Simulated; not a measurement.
# K2PrF6, r2SCAN: a self-consistent calculation at fixed positions

Program: an electronic-structure code (development build), plane waves with its own PAW datasets. The cell is a known structure type with other elements put in, at an estimated volume. It was generated, and needn't be a real material.

## Input

Lengths are in Å, energies in eV and positions fractional. Keys for the starting density, mixing and convergence are left out.

```yaml
crystal:
  lattice:
    - [3.335049, 5.776473, 0.0]
    - [-3.335049, 5.776473, 0.0]
    - [0.0, 0.0, 3.816109]
  atoms:
    - { symbol: K, position: [0.3333, 0.3334, 0.5] }
    - { symbol: K, position: [0.6667, 0.6666, 0.5] }
    - { symbol: Pr, position: [0.0, 0.0, 0.0] }
    - { symbol: F, position: [0.233, 0.767, 0.5] }
    - { symbol: F, position: [0.767, 0.0, 0.5] }
    - { symbol: F, position: [0.0, 0.233, 0.5] }
    - { symbol: F, position: [0.662, 0.338, 0.0] }
    - { symbol: F, position: [0.338, 0.0, 0.0] }
    - { symbol: F, position: [0.0, 0.662, 0.0] }
kpoints:
  mp_grid: { grid: [3, 3, 5], shift: [0.0, 0.0, 0.5] }
magnetization:
  spin_polarized: false
scf:
  occupations: { method: fermi_dirac }
  lower_state_search: standard
hamiltonian:
  pseudopotentials: { kind: paw }
  xc: r2scan
basis:
  ecutwfc: 500
```

## Result

- Free energy: -14905.5599 eV per cell, -1656.1733 eV per atom (its zero depends on the PAW datasets)
- Energy extrapolated to zero smearing: -14905.4146 eV per cell
- Valence electrons: 73
- k-points at the start of the run: 12
- Spin: not polarised

Electrons near each atom are the smooth valence density's integral over a sphere (radii in Å: K 1.40, Pr 1.40, F 0.96). The spheres may overlap, only waves up to 11 Å⁻¹ are summed, and the values aren't ionic charges.

| Atom | Electrons |
|---|---|
| K 1 | 7.83 |
| K 2 | 7.83 |
| Pr 3 | 10.16 |
| F 4 | 6.71 |
| F 5 | 6.71 |
| F 6 | 6.71 |
| F 7 | 6.69 |
| F 8 | 6.69 |
| F 9 | 6.69 |

Long-wave Fourier components of the smooth valence density, as the integral over the cell of the density times exp(-iG·r), in electrons:

| h k l | d, Å | Re | Im |
|---|---|---|---|
| 0 1 0 | 5.777 | 10.0 | 0.00 |
| 1 0 0 | 5.777 | 10.1 | 0.00 |
| 1 1 0 | 5.777 | 10.1 | 0.00 |
| 0 0 1 | 3.816 | -5.08 | 0.00 |
| 1 2 0 | 3.335 | 4.07 | -4.85 |
| 1 -1 0 | 3.335 | 4.07 | -4.85 |
| 2 1 0 | 3.335 | 4.07 | 4.85 |
| 0 1 1 | 3.184 | 4.00 | 0.00 |
| 0 1 -1 | 3.184 | 4.00 | 0.00 |
| 1 0 1 | 3.184 | 3.99 | 0.00 |
| 1 0 -1 | 3.184 | 3.99 | 0.00 |
| 1 1 1 | 3.184 | 3.99 | 0.00 |
| 1 1 -1 | 3.184 | 3.99 | 0.00 |
| 0 2 0 | 2.888 | -4.39 | 0.00 |

This state isn't known to be the ground state. Spin polarisation was switched off, and a magnetic state may lie much lower.
